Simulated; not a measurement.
# Tb2C2, PBE: a self-consistent calculation at fixed positions

Program: an electronic-structure code (development build), plane waves with its own PAW datasets. The cell is a known structure type with other elements put in, at an estimated volume. It was generated, and needn't be a real material.

## Input

Lengths are in Å, energies in eV and positions fractional. Keys for the starting density, mixing and convergence are left out.

```yaml
crystal:
  lattice:
    - [-2.22726907, 3.4029751, 2.8636093]
    - [4.45453915, 0.0, 0.0]
    - [2.22726907, 3.4029751, -2.8636093]
  atoms:
    - { symbol: Tb, position: [0.2446, 0.0, 0.2446], spin: 6.0 }
    - { symbol: Tb, position: [0.7554, 0.0, 0.7554], spin: 6.0 }
    - { symbol: C, position: [0.3886, 0.3886, 0.6114] }
    - { symbol: C, position: [0.6114, 0.6114, 0.3886] }
kpoints:
  mp_grid: { grid: [4, 5, 4], shift: [0.5, 0.0, 0.5] }
magnetization:
  spin_polarized: true
scf:
  occupations: { method: methfessel_paxton, width: 0.0274 }
hamiltonian:
  pseudopotentials: { kind: paw }
  xc: pbe
basis:
  ecutwfc: 420
```

## Result

- Free energy: -20388.7207 eV per cell, -5097.1802 eV per atom (its zero depends on the PAW datasets)
- Energy extrapolated to zero smearing: -20388.7208 eV per cell
- Valence electrons: 46
- k-points at the start of the run: 40 (the crystal's symmetry wasn't imposed)
- Spin: collinear
- Total spin moment of the cell: about 11.8 μB

Electrons near each atom are the smooth valence density's integral over a sphere (radii in Å: Tb 1.40, C 1.06). The spheres may overlap, only waves up to 11 Å⁻¹ are summed, and the values aren't ionic charges. The spin moments are the program's own, from other spheres that don't overlap.

| Atom | Electrons | Spin moment, μB |
|---|---|---|
| Tb 1 | 16.71 | 5.76 |
| Tb 2 | 16.71 | 5.76 |
| C 3 | 4.17 | -0.02 |
| C 4 | 4.17 | -0.02 |

Long-wave Fourier components of the smooth valence density, as its integral over the cell times exp(-iG·r), in electrons:

| h k l | d, Å | Re | Im |
|---|---|---|---|
| 0 0 1 | 4.382 | -3.75 | 0.00 |
| 1 0 0 | 4.382 | -3.75 | 0.00 |
| 0 1 1 | 3.727 | 6.60 | 0.00 |
| 1 -1 0 | 3.727 | 6.60 | 0.00 |
| 0 1 0 | 3.516 | 21.5 | 0.00 |
| 1 -1 -1 | 3.516 | 21.5 | 0.00 |
| 1 0 1 | 3.403 | -19.8 | 0.00 |
| 1 0 -1 | 2.864 | 22.7 | -0.01 |
| 1 1 1 | 2.445 | -22.1 | -0.01 |
| 1 -1 1 | 2.445 | -22.1 | 0.01 |
| 0 1 2 | 2.445 | -22.1 | 0.01 |
| 2 -1 0 | 2.445 | -22.1 | -0.01 |
| 0 1 -1 | 2.271 | 1.06 | 0.00 |
| 1 1 0 | 2.271 | 1.06 | 0.00 |

This state isn't known to be the ground state. An open f shell has many self-consistent states, and a run often ends in a higher one.
